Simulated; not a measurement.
# VF3K, PBE: a self-consistent calculation at fixed positions

Program: an electronic-structure code (development build), plane waves with its own PAW datasets. The cell is strained, with displaced atoms. It was generated, and needn't be a real material.

## Input

Lengths are in Å, energies in eV and positions fractional. Keys for the starting density, mixing and convergence are left out.

```yaml
crystal:
  lattice:
    - [4.051037, 0.039289, 0.021463]
    - [0.039289, 4.185402, -0.023586]
    - [0.021463, -0.023586, 4.157733]
  atoms:
    - { symbol: V, position: [0.49589, 0.509763, 0.484715] }
    - { symbol: F, position: [0.493297, 0.519508, 0.004899] }
    - { symbol: F, position: [0.995999, 0.480547, 0.499297] }
    - { symbol: F, position: [0.500381, 0.983967, 0.495603] }
    - { symbol: K, position: [0.002424, 0.015962, 0.979172] }
kpoints:
  mp_grid: { grid: [5, 4, 4], shift: [0.0, 0.0, 0.5] }
magnetization:
  spin_polarized: false
scf:
  occupations: { method: fermi_dirac }
  lower_state_search: "off"
hamiltonian:
  pseudopotentials: { kind: paw }
  xc: pbe
basis:
  ecutwfc: 420
```

## Result

- Free energy: -6878.5825 eV per cell, -1375.7165 eV per atom (its zero depends on the PAW datasets)
- Energy extrapolated to zero smearing: -6878.4699 eV per cell
- Valence electrons: 43
- k-points at the start of the run: 40
- Spin: not polarised

Electrons near each atom are the smooth valence density's integral over a sphere (radii in Å: V 1.40, F 0.96, K 1.40). The spheres may overlap, only waves up to 11 Å⁻¹ are summed, and the values aren't ionic charges.

| Atom | Electrons |
|---|---|
| V 1 | 12.45 |
| F 2 | 6.72 |
| F 3 | 6.73 |
| F 4 | 6.72 |
| K 5 | 7.84 |

Long-wave Fourier components of the smooth valence density, as its integral over the cell times exp(-iG·r), in electrons:

| h k l | d, Å | Re | Im |
|---|---|---|---|
| 0 1 0 | 4.185 | -9.82 | 0.60 |
| 0 0 1 | 4.157 | -9.86 | -0.52 |
| 1 0 0 | 4.050 | -9.80 | -0.44 |
| 0 1 -1 | 2.966 | 7.60 | -1.72 |
| 1 1 0 | 2.939 | 7.81 | -2.65 |
| 0 1 1 | 2.933 | 7.80 | 1.26 |
| 1 0 1 | 2.917 | 7.64 | 1.49 |
| 1 0 -1 | 2.886 | 7.58 | -1.96 |
| 1 -1 0 | 2.883 | 7.56 | 3.09 |
| 1 1 -1 | 2.400 | 11.0 | 0.76 |
| 1 1 1 | 2.399 | 11.0 | 0.42 |
| 1 -1 1 | 2.386 | 11.0 | -0.62 |
| 1 -1 -1 | 2.352 | 10.8 | -0.29 |
| 0 2 0 | 2.092 | 21.4 | -0.53 |

This state isn't known to be the ground state.
